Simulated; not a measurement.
# Sn2Ni2Ag2, PBE: a self-consistent calculation at fixed positions

Program: an electronic-structure code (development build), plane waves with its own PAW datasets. The cell is a known structure type with other elements put in, at an estimated volume. It was generated, and needn't be a real material.

## Input

Lengths are in Å, energies in eV and positions fractional. Keys for the starting density, mixing and convergence are left out.

```yaml
crystal:
  lattice:
    - [4.369265, 0.0, 0.0]
    - [-2.184633, 3.783897, 0.0]
    - [0.0, 0.0, 6.817374]
  atoms:
    - { symbol: Sn, position: [0.3333, 0.6667, 0.279] }
    - { symbol: Sn, position: [0.6666, 0.3333, 0.779] }
    - { symbol: Ni, position: [0.0, 0.0, 0.0] }
    - { symbol: Ni, position: [0.0, 0.0, 0.5] }
    - { symbol: Ag, position: [0.3333, 0.6667, 0.685] }
    - { symbol: Ag, position: [0.6666, 0.3333, 0.185] }
kpoints:
  mp_grid: { grid: [5, 5, 3], shift: [0.0, 0.0, 0.0] }
magnetization:
  spin_polarized: false
scf:
  occupations: { method: fermi_dirac }
  lower_state_search: "off"
hamiltonian:
  pseudopotentials: { kind: paw }
  xc: pbe
basis:
  ecutwfc: 420
```

## Result

- Free energy: -38906.9072 eV per cell, -6484.4845 eV per atom (its zero depends on the PAW datasets)
- Energy extrapolated to zero smearing: -38906.8387 eV per cell
- Valence electrons: 102
- k-points at the start of the run: 24
- Spin: not polarised

Electrons near each atom are the smooth valence density's integral over a sphere (radii in Å: Sn 1.40, Ni 1.38, Ag 1.40). The spheres may overlap, only waves up to 11 Å⁻¹ are summed, and the values aren't ionic charges.

| Atom | Electrons |
|---|---|
| Sn 1 | 12.33 |
| Sn 2 | 12.33 |
| Ni 3 | 17.21 |
| Ni 4 | 17.21 |
| Ag 5 | 18.27 |
| Ag 6 | 18.27 |

Long-wave Fourier components of the smooth valence density, as its integral over the cell times exp(-iG·r), in electrons:

| h k l | d, Å | Re | Im |
|---|---|---|---|
| 0 1 0 | 3.784 | 5.76 | 0.00 |
| 1 -1 0 | 3.784 | 5.75 | -0.01 |
| 1 0 0 | 3.784 | 5.75 | -0.01 |
| 0 0 2 | 3.409 | -6.75 | -13.6 |
| 0 1 1 | 3.308 | -6.41 | -12.0 |
| 0 1 -1 | 3.308 | 6.41 | -12.0 |
| 1 -1 1 | 3.308 | -6.41 | -12.0 |
| 1 -1 -1 | 3.308 | 6.42 | -12.0 |
| 1 0 1 | 3.308 | 6.41 | 12.0 |
| 1 0 -1 | 3.308 | -6.42 | 12.0 |
| 0 1 2 | 2.533 | 38.7 | 5.48 |
| 0 1 -2 | 2.533 | 38.7 | -5.48 |
| 1 0 2 | 2.533 | 38.7 | 5.49 |
| 1 0 -2 | 2.533 | 38.7 | -5.48 |

This state isn't known to be the ground state.
